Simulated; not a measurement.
# I2Zn2O8H2, PBE: a self-consistent calculation at fixed positions

Program: an electronic-structure code (development build), plane waves with its own PAW datasets. The cell is a slab in vacuum. It was generated, and needn't be a real material.

## Input

Lengths are in Å, energies in eV and positions fractional. Keys for the starting density, mixing and convergence are left out.

```yaml
crystal:
  lattice:
    - [6.046872, 0.0, 0.0]
    - [1.809981, -7.597171, 0.0]
    - [0.0, 0.0, 18.91662243]
  atoms:
    - { symbol: I, position: [0.555488, 0.578885, 0.55079103] }
    - { symbol: I, position: [0.74434, 0.071304, 0.52201141] }
    - { symbol: Zn, position: [0.149467, 0.352558, 0.53687717] }
    - { symbol: Zn, position: [0.038366, 0.661252, 0.43931935] }
    - { symbol: O, position: [0.25194, 0.587868, 0.52380575] }
    - { symbol: O, position: [0.949594, 0.953107, 0.46178595] }
    - { symbol: O, position: [0.483261, 0.834599, 0.56068065] }
    - { symbol: O, position: [0.821315, 0.283387, 0.52377857] }
    - { symbol: O, position: [0.388474, 0.678393, 0.46812388] }
    - { symbol: O, position: [0.733023, 0.109604, 0.44110991] }
    - { symbol: O, position: [0.301047, 0.067023, 0.53374368] }
    - { symbol: O, position: [0.897155, 0.467084, 0.4752567] }
    - { symbol: H, position: [0.442135, 0.032586, 0.50120931] }
    - { symbol: H, position: [0.756803, 0.481499, 0.47501816] }
kpoints:
  mp_grid: { grid: [3, 3, 1], shift: [0.5, 0.5, 0.0] }
magnetization:
  spin_polarized: false
scf:
  occupations: { method: fermi_dirac }
hamiltonian:
  pseudopotentials: { kind: paw }
  xc: pbe
basis:
  ecutwfc: 420
efield:
  axis: 3
  dipole_correction: true
  amplitude: -0.262
```

## Result

- Free energy: -26203.5083 eV per cell, -1871.6792 eV per atom (its zero depends on the PAW datasets)
- Energy extrapolated to zero smearing: -26203.4300 eV per cell
- Valence electrons: 108
- k-points at the start of the run: 5
- Spin: not polarised

Electrons near each atom are the smooth valence density's integral over a sphere (radii in Å: I 1.40, Zn 1.40, O 0.95, H 0.66). The spheres may overlap, only waves up to 11 Å⁻¹ are summed, and the values aren't ionic charges.

| Atom | Electrons |
|---|---|
| I 1 | 15.71 |
| I 2 | 17.22 |
| Zn 3 | 11.26 |
| Zn 4 | 11.14 |
| O 5 | 5.76 |
| O 6 | 5.74 |
| O 7 | 5.54 |
| O 8 | 5.79 |
| O 9 | 5.65 |
| O 10 | 6.08 |
| O 11 | 5.63 |
| O 12 | 6.01 |
| H 13 | 0.96 |
| H 14 | 1.55 |

Long-wave Fourier components of the smooth valence density, as its integral over the cell times exp(-iG·r), in electrons:

| h k l | d, Å | Re | Im |
|---|---|---|---|
| 0 0 1 | 18.917 | -103 | 5.35 |
| 0 0 2 | 9.458 | 89.3 | -10.0 |
| 0 1 0 | 7.597 | -8.18 | 2.89 |
| 0 1 1 | 7.050 | 10.5 | -3.73 |
| 0 1 -1 | 7.050 | 4.63 | -0.20 |
| 0 0 3 | 6.306 | -69.4 | 13.6 |
| 0 1 2 | 5.923 | -11.7 | 2.59 |
| 0 1 -2 | 5.923 | -0.15 | -3.67 |
| 1 0 0 | 5.882 | 1.62 | 9.06 |
| 1 0 1 | 5.617 | -0.46 | -18.3 |
| 1 0 -1 | 5.617 | -3.26 | 0.92 |
| 1 1 0 | 5.281 | 10.5 | 4.50 |
| 1 1 1 | 5.087 | -1.38 | -5.10 |
| 1 1 -1 | 5.087 | -18.9 | -3.56 |

This state isn't known to be the ground state.
